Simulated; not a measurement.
# C2PbN2S2, r2SCAN: a self-consistent calculation at fixed positions

Program: an electronic-structure code (development build), plane waves with its own PAW datasets. The cell is a known structure type with other elements put in, at an estimated volume. It was generated, and needn't be a real material.

## Input

Lengths are in Å, energies in eV and positions fractional. Keys for the starting density, mixing and convergence are left out.

```yaml
crystal:
  lattice:
    - [0.0, 4.120859, 0.0]
    - [5.545114, -2.060429, 0.0]
    - [0.603723, 0.0, -6.532713]
  atoms:
    - { symbol: C, position: [0.2597, 0.5194, 0.7739] }
    - { symbol: C, position: [0.7403, 0.4806, 0.2261] }
    - { symbol: Pb, position: [0.0, 0.0, 0.0] }
    - { symbol: "N", position: [0.358, 0.716, 0.8362] }
    - { symbol: "N", position: [0.642, 0.284, 0.1638] }
    - { symbol: S, position: [0.1269, 0.2538, 0.6778] }
    - { symbol: S, position: [0.8731, 0.7462, 0.3222] }
kpoints:
  mp_grid: { grid: [5, 3, 3], shift: [0.5, 0.5, 0.0] }
magnetization:
  spin_polarized: false
scf:
  occupations: { method: fermi_dirac }
  lower_state_search: "off"
hamiltonian:
  pseudopotentials: { kind: paw }
  xc: r2scan
basis:
  ecutwfc: 500
```

## Result

- Free energy: -15002.6061 eV per cell, -2143.2294 eV per atom (its zero depends on the PAW datasets)
- Energy extrapolated to zero smearing: -15002.6060 eV per cell
- Valence electrons: 44
- k-points at the start of the run: 23
- Spin: not polarised

Electrons near each atom are the smooth valence density's integral over a sphere (radii in Å: C 1.06, Pb 1.40, N 1.02, S 1.32). The spheres may overlap, only waves up to 11 Å⁻¹ are summed, and the values aren't ionic charges.

| Atom | Electrons |
|---|---|
| C 1 | 4.71 |
| C 2 | 4.71 |
| Pb 3 | 12.00 |
| N 4 | 5.24 |
| N 5 | 5.24 |
| S 6 | 5.73 |
| S 7 | 5.73 |

Long-wave Fourier components of the smooth valence density, as the integral over the cell of the density times exp(-iG·r), in electrons:

| h k l | d, Å | Re | Im |
|---|---|---|---|
| 0 0 1 | 6.533 | 13.2 | 0.00 |
| 0 1 0 | 5.522 | 2.43 | 0.00 |
| 0 1 1 | 4.423 | 8.00 | 0.00 |
| 0 1 -1 | 4.038 | 8.47 | 0.00 |
| 1 -1 0 | 3.861 | 8.76 | 0.00 |
| 1 0 0 | 3.861 | 8.76 | 0.00 |
| 1 0 1 | 3.372 | 17.8 | 0.00 |
| 1 -1 -1 | 3.372 | 17.8 | 0.00 |
| 1 0 -1 | 3.278 | -9.38 | 0.00 |
| 1 -1 1 | 3.278 | -9.38 | 0.00 |
| 0 0 2 | 3.266 | -3.57 | 0.00 |
| 0 1 2 | 2.932 | 2.19 | 0.00 |
| 0 2 0 | 2.761 | 0.23 | 0.00 |
| 1 1 0 | 2.745 | 9.85 | 0.00 |

This state isn't known to be the ground state.
